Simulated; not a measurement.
# Ta2O7SrLi2, r2SCAN: a self-consistent calculation at fixed positions

Program: an electronic-structure code (development build), plane waves with its own PAW datasets. The cell is strained, with displaced atoms. It was generated, and needn't be a real material.

## Input

Lengths are in Å, energies in eV and positions fractional. Keys for the starting density, mixing and convergence are left out.

```yaml
crystal:
  lattice:
    - [-0.006638, 3.96601, -0.162563]
    - [4.062659, -0.006638, 0.143622]
    - [1.697126, 2.354208, -9.188964]
  atoms:
    - { symbol: Ta, position: [0.376812, 0.349218, 0.236802] }
    - { symbol: Ta, position: [0.633283, 0.633311, 0.77577] }
    - { symbol: O, position: [0.266687, 0.301962, 0.435386] }
    - { symbol: O, position: [0.723306, 0.700883, 0.564488] }
    - { symbol: O, position: [0.609104, 0.114998, 0.790437] }
    - { symbol: O, position: [0.093048, 0.615794, 0.804425] }
    - { symbol: O, position: [0.413923, 0.880527, 0.21224] }
    - { symbol: O, position: [0.894125, 0.415746, 0.204649] }
    - { symbol: Sr, position: [0.996147, 0.012572, 0.00292] }
    - { symbol: O, position: [0.521723, 0.531724, 0.982795] }
    - { symbol: Li, position: [0.756129, 0.268502, 0.495435] }
    - { symbol: Li, position: [0.286398, 0.705545, 0.471927] }
kpoints:
  mp_grid: { grid: [5, 5, 2], shift: [0.5, 0.5, 0.5] }
magnetization:
  spin_polarized: false
scf:
  occupations: { method: fermi_dirac, width: 0.041 }
  lower_state_search: "off"
hamiltonian:
  pseudopotentials: { kind: paw }
  xc: r2scan
basis:
  ecutwfc: 500
```

## Result

- Free energy: -27850.7348 eV per cell, -2320.8946 eV per atom (its zero depends on the PAW datasets)
- Energy extrapolated to zero smearing: -27850.7348 eV per cell
- Valence electrons: 84
- k-points at the start of the run: 25
- Spin: not polarised

Electrons near each atom are the smooth valence density's integral over a sphere (radii in Å: Ta 1.40, O 0.95, Sr 1.40, Li 1.40). The spheres may overlap, only waves up to 11 Å⁻¹ are summed, and the values aren't ionic charges.

| Atom | Electrons |
|---|---|
| Ta 1 | 11.80 |
| Ta 2 | 11.93 |
| O 3 | 5.84 |
| O 4 | 5.75 |
| O 5 | 5.79 |
| O 6 | 5.83 |
| O 7 | 5.78 |
| O 8 | 5.79 |
| Sr 9 | 8.04 |
| O 10 | 5.81 |
| Li 11 | 3.23 |
| Li 12 | 3.57 |

Long-wave Fourier components of the smooth valence density, as the integral over the cell of the density times exp(-iG·r), in electrons:

| h k l | d, Å | Re | Im |
|---|---|---|---|
| 0 0 1 | 9.139 | 7.85 | -0.19 |
| 0 0 2 | 4.570 | -11.9 | 3.87 |
| 0 1 0 | 4.020 | -14.3 | 0.98 |
| 1 0 1 | 3.933 | -14.4 | 1.69 |
| 0 1 1 | 3.900 | -12.5 | 0.95 |
| 1 0 0 | 3.803 | -12.1 | 2.22 |
| 0 1 -1 | 3.492 | 16.5 | 1.69 |
| 1 0 2 | 3.449 | 15.4 | -1.35 |
| 0 1 2 | 3.270 | 9.03 | -1.62 |
| 1 0 -1 | 3.201 | 15.0 | 0.98 |
| 0 0 3 | 3.046 | -15.7 | 1.47 |
| 1 1 1 | 2.833 | 8.02 | -0.12 |
| 1 -1 0 | 2.830 | 8.53 | 0.30 |
| 0 1 -2 | 2.817 | 1.73 | 2.46 |

This state isn't known to be the ground state.
